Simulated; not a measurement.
# Dy2Cs2Se6Zn2, PBE +U: a self-consistent calculation at fixed positions

Program: an electronic-structure code (development build), plane waves with its own PAW datasets. The cell is strained, with displaced atoms. It was generated, and needn't be a real material.

## Input

Lengths are in Å, energies in eV and positions fractional. Keys for the starting density, mixing and convergence are left out.

```yaml
crystal:
  lattice:
    - [4.190829, -0.163674, 0.182491]
    - [2.407978, -7.96011, 0.011196]
    - [-0.482288, -0.110781, -10.616513]
  atoms:
    - { symbol: Dy, position: [0.999795, 0.999673, 0.996912] }
    - { symbol: Dy, position: [0.007452, 0.995085, 0.502084] }
    - { symbol: Cs, position: [0.744326, 0.516222, 0.747706] }
    - { symbol: Cs, position: [0.264242, 0.47872, 0.249899] }
    - { symbol: Se, position: [0.386858, 0.244385, 0.942571] }
    - { symbol: Se, position: [0.615911, 0.763791, 0.442412] }
    - { symbol: Se, position: [0.632546, 0.761445, 0.062644] }
    - { symbol: Se, position: [0.38177, 0.229337, 0.557119] }
    - { symbol: Se, position: [0.044196, 0.891412, 0.751679] }
    - { symbol: Se, position: [0.947857, 0.108038, 0.248519] }
    - { symbol: Zn, position: [0.471526, 0.079653, 0.748961] }
    - { symbol: Zn, position: [0.540983, 0.921636, 0.25226] }
kpoints:
  mp_grid: { grid: [5, 3, 2], shift: [0.0, 0.5, 0.0] }
magnetization:
  spin_polarized: false
scf:
  occupations: { method: fermi_dirac }
hamiltonian:
  pseudopotentials: { kind: paw }
  xc: pbe
  hubbard:
    projectors: all-electron-ortho-atomic
    sites: [{ species: Dy, l: f, u_eff: 3.99 }]
basis:
  ecutwfc: 420
```

## Result

- Free energy: -72008.9432 eV per cell, -6000.7453 eV per atom (its zero depends on the PAW datasets)
- Energy extrapolated to zero smearing: -72008.8359 eV per cell
- Valence electrons: 178
- k-points at the start of the run: 16
- Spin: not polarised

Electrons near each atom are the smooth valence density's integral over a sphere (radii in Å: Dy 1.40, Cs 1.40, Se 1.40, Zn 1.40). The spheres may overlap, only waves up to 11 Å⁻¹ are summed, and the values aren't ionic charges.

| Atom | Electrons |
|---|---|
| Dy 1 | 17.92 |
| Dy 2 | 17.90 |
| Cs 3 | 6.70 |
| Cs 4 | 6.70 |
| Se 5 | 15.09 |
| Se 6 | 15.11 |
| Se 7 | 15.09 |
| Se 8 | 15.11 |
| Se 9 | 15.16 |
| Se 10 | 15.13 |
| Zn 11 | 11.44 |
| Zn 12 | 11.43 |

Eigenvalues of the Hubbard occupation matrices (for one spin):

- Dy 1 4f: 0.00 0.02 0.75 0.99 1.00 1.00 1.00
- Dy 2 4f: 0.00 0.02 0.76 0.99 1.00 1.00 1.00

Long-wave Fourier components of the smooth valence density, as its integral over the cell times exp(-iG·r), in electrons:

| h k l | d, Å | Re | Im |
|---|---|---|---|
| 0 0 1 | 10.583 | -0.24 | 0.09 |
| 0 1 0 | 7.858 | 69.8 | 0.37 |
| 0 1 1 | 6.389 | 10.0 | -0.32 |
| 0 1 -1 | 6.232 | -12.8 | -1.25 |
| 0 0 2 | 5.292 | 14.0 | -0.38 |
| 0 1 2 | 4.443 | 7.00 | -0.12 |
| 0 1 -2 | 4.338 | 6.31 | 0.33 |
| 1 1 0 | 4.111 | -3.08 | 2.21 |
| 1 0 0 | 3.951 | -2.27 | 1.66 |
| 1 1 -1 | 3.943 | 18.6 | 1.37 |
| 0 2 0 | 3.929 | 4.21 | 1.05 |
| 1 0 -1 | 3.818 | -13.9 | 0.98 |
| 1 1 1 | 3.730 | -16.7 | 3.28 |
| 0 2 1 | 3.715 | -4.12 | 1.71 |

This state isn't known to be the ground state.
